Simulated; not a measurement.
# NdF3Rb, LDA +U with spin-orbit coupling: a self-consistent calculation at fixed positions

Program: an electronic-structure code (development build), plane waves with its own PAW datasets. The cell is a known structure type with other elements put in, at an estimated volume. It was generated, and needn't be a real material.

## Input

Lengths are in Å, energies in eV and positions fractional. Keys for the starting density, mixing and convergence are left out.

```yaml
crystal:
  lattice:
    - [5.1399463, 0.0, 0.0]
    - [0.0, 5.1399463, 0.0]
    - [0.0, 0.0, 5.1399463]
  atoms:
    - { symbol: Nd, position: [0.0, 0.0, 0.0] }
    - { symbol: F, position: [0.5, 0.0, 0.0] }
    - { symbol: F, position: [0.0, 0.5, 0.0] }
    - { symbol: F, position: [0.0, 0.0, 0.5] }
    - { symbol: Rb, position: [0.5, 0.5, 0.5] }
kpoints:
  mp_grid: { grid: [4, 4, 4], shift: [0.5, 0.5, 0.5] }
magnetization:
  noncollinear: true
  spin_orbit: true
scf:
  occupations: { method: gaussian, width: 0.0319 }
hamiltonian:
  pseudopotentials: { kind: paw_fr }
  xc: lda
  hubbard:
    projectors: all-electron-ortho-atomic
    sites: [{ species: Nd, l: f, u_eff: 2.33 }]
basis:
  ecutwfc: 420
```

## Result

- Free energy: -12707.4225 eV per cell, -2541.4845 eV per atom (its zero depends on the PAW datasets)
- Energy extrapolated to zero smearing: -12707.4197 eV per cell
- Valence electrons: 44
- k-points at the start of the run: 32 (the crystal's symmetry wasn't imposed)
- Spin: spinor wavefunctions, with every site's spin moment under 0.01 μB

Electrons near each atom are the smooth valence density's integral over a sphere (radii in Å: Nd 1.40, F 0.96, Rb 1.40). The spheres may overlap, only waves up to 11 Å⁻¹ are summed, and the values aren't ionic charges.

| Atom | Electrons |
|---|---|
| Nd 1 | 11.47 |
| F 2 | 6.63 |
| F 3 | 6.63 |
| F 4 | 6.63 |
| Rb 5 | 7.40 |

Eigenvalues of the Hubbard occupation matrices (spin and orbital together):

- Nd 1 4f: 0.00 0.00 0.00 0.00 0.00 0.00 0.01 0.01 0.01 0.01 0.86 0.86 0.99 0.99

Long-wave Fourier components of the smooth valence density, as its integral over the cell times exp(-iG·r), in electrons:

| h k l | d, Å | Re | Im |
|---|---|---|---|
| 0 0 1 | 5.140 | 10.4 | 0.00 |
| 0 1 0 | 5.140 | 10.4 | 0.00 |
| 1 0 0 | 5.140 | 10.4 | 0.00 |
| 0 1 1 | 3.635 | 7.21 | 0.00 |
| 0 1 -1 | 3.635 | 7.21 | 0.00 |
| 1 0 1 | 3.635 | 7.21 | 0.00 |
| 1 0 -1 | 3.635 | 7.21 | 0.00 |
| 1 1 0 | 3.635 | 7.21 | 0.00 |
| 1 -1 0 | 3.635 | 7.21 | 0.00 |
| 1 1 1 | 2.967 | -13.9 | 0.00 |
| 1 1 -1 | 2.967 | -13.9 | 0.00 |
| 1 -1 1 | 2.967 | -13.9 | 0.00 |
| 1 -1 -1 | 2.967 | -13.9 | 0.00 |
| 0 0 2 | 2.570 | 23.8 | 0.00 |

A later search on this cell and these settings reached a lower state, so the state above isn't the ground state. An open f shell has many self-consistent states, and a run often ends in a higher one.
